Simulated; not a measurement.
# Cl8Tl2PdHg2, a composed functional: a self-consistent calculation at fixed positions

Program: an electronic-structure code (development build), plane waves with its own PAW datasets. The cell is strained, with displaced atoms. It was generated, and needn't be a real material.

## Input

Lengths are in Å, energies in eV and positions fractional. Keys for the starting density, mixing and convergence are left out.

```yaml
crystal:
  lattice:
    - [5.805003, 3.521702, -0.027551]
    - [5.765792, -3.455506, 0.016214]
    - [3.296024, 0.078667, -9.577958]
  atoms:
    - { symbol: Cl, position: [0.912679, 0.930333, 0.687681] }
    - { symbol: Cl, position: [0.088134, 0.076417, 0.301451] }
    - { symbol: Tl, position: [0.400501, 0.385221, 0.829358] }
    - { symbol: Tl, position: [0.596816, 0.593135, 0.169282] }
    - { symbol: Pd, position: [0.000146, 0.993713, 0.998643] }
    - { symbol: Cl, position: [0.353916, 0.349873, 0.483974] }
    - { symbol: Cl, position: [0.635424, 0.668035, 0.508242] }
    - { symbol: Hg, position: [0.136999, 0.129207, 0.599802] }
    - { symbol: Hg, position: [0.86947, 0.865449, 0.395468] }
    - { symbol: Cl, position: [0.887896, 0.385192, 0.873672] }
    - { symbol: Cl, position: [0.616497, 0.096298, 0.131502] }
    - { symbol: Cl, position: [0.114676, 0.62448, 0.122735] }
    - { symbol: Cl, position: [0.372583, 0.89917, 0.870718] }
kpoints:
  mp_grid: { grid: [3, 3, 2], shift: [0.0, 0.5, 0.0] }
magnetization:
  spin_polarized: false
scf:
  occupations: { method: fermi_dirac, width: 0.0422 }
  lower_state_search: "off"
hamiltonian:
  pseudopotentials: { kind: paw }
  xc: { exchange: rpw86, correlation: pbe }
basis:
  ecutwfc: 420
```

## Result

- Free energy: -66630.6921 eV per cell, -5125.4379 eV per atom (its zero depends on the PAW datasets)
- Energy extrapolated to zero smearing: -66630.6921 eV per cell
- Valence electrons: 140
- k-points at the start of the run: 10
- Spin: not polarised

Electrons near each atom are the smooth valence density's integral over a sphere (radii in Å: Cl 1.28, Tl 1.40, Pd 1.40, Hg 1.40). The spheres may overlap, only waves up to 11 Å⁻¹ are summed, and the values aren't ionic charges.

| Atom | Electrons |
|---|---|
| Cl 1 | 6.19 |
| Cl 2 | 6.17 |
| Tl 3 | 11.06 |
| Tl 4 | 11.06 |
| Pd 5 | 17.20 |
| Cl 6 | 6.15 |
| Cl 7 | 6.16 |
| Hg 8 | 18.47 |
| Hg 9 | 18.47 |
| Cl 10 | 6.15 |
| Cl 11 | 6.16 |
| Cl 12 | 6.19 |
| Cl 13 | 6.18 |

Long-wave Fourier components of the smooth valence density, as its integral over the cell times exp(-iG·r), in electrons:

| h k l | d, Å | Re | Im |
|---|---|---|---|
| 0 0 1 | 9.574 | -0.92 | -0.70 |
| 1 0 0 | 5.900 | 24.5 | -1.25 |
| 0 1 0 | 5.864 | 27.5 | 0.39 |
| 1 1 1 | 5.600 | 31.3 | -0.20 |
| 1 0 1 | 5.502 | 13.5 | 0.29 |
| 1 1 0 | 5.469 | 17.5 | 0.94 |
| 0 1 1 | 5.413 | 13.3 | 0.57 |
| 0 0 2 | 4.787 | 15.5 | 0.43 |
| 0 1 -1 | 4.670 | -27.2 | -0.60 |
| 1 0 -1 | 4.650 | -24.6 | 0.24 |
| 1 1 2 | 4.379 | -16.9 | -1.37 |
| 1 1 -1 | 4.196 | 8.24 | 1.44 |
| 1 0 2 | 4.111 | 7.63 | -0.17 |
| 0 1 2 | 4.049 | 7.73 | 1.12 |

This state isn't known to be the ground state.
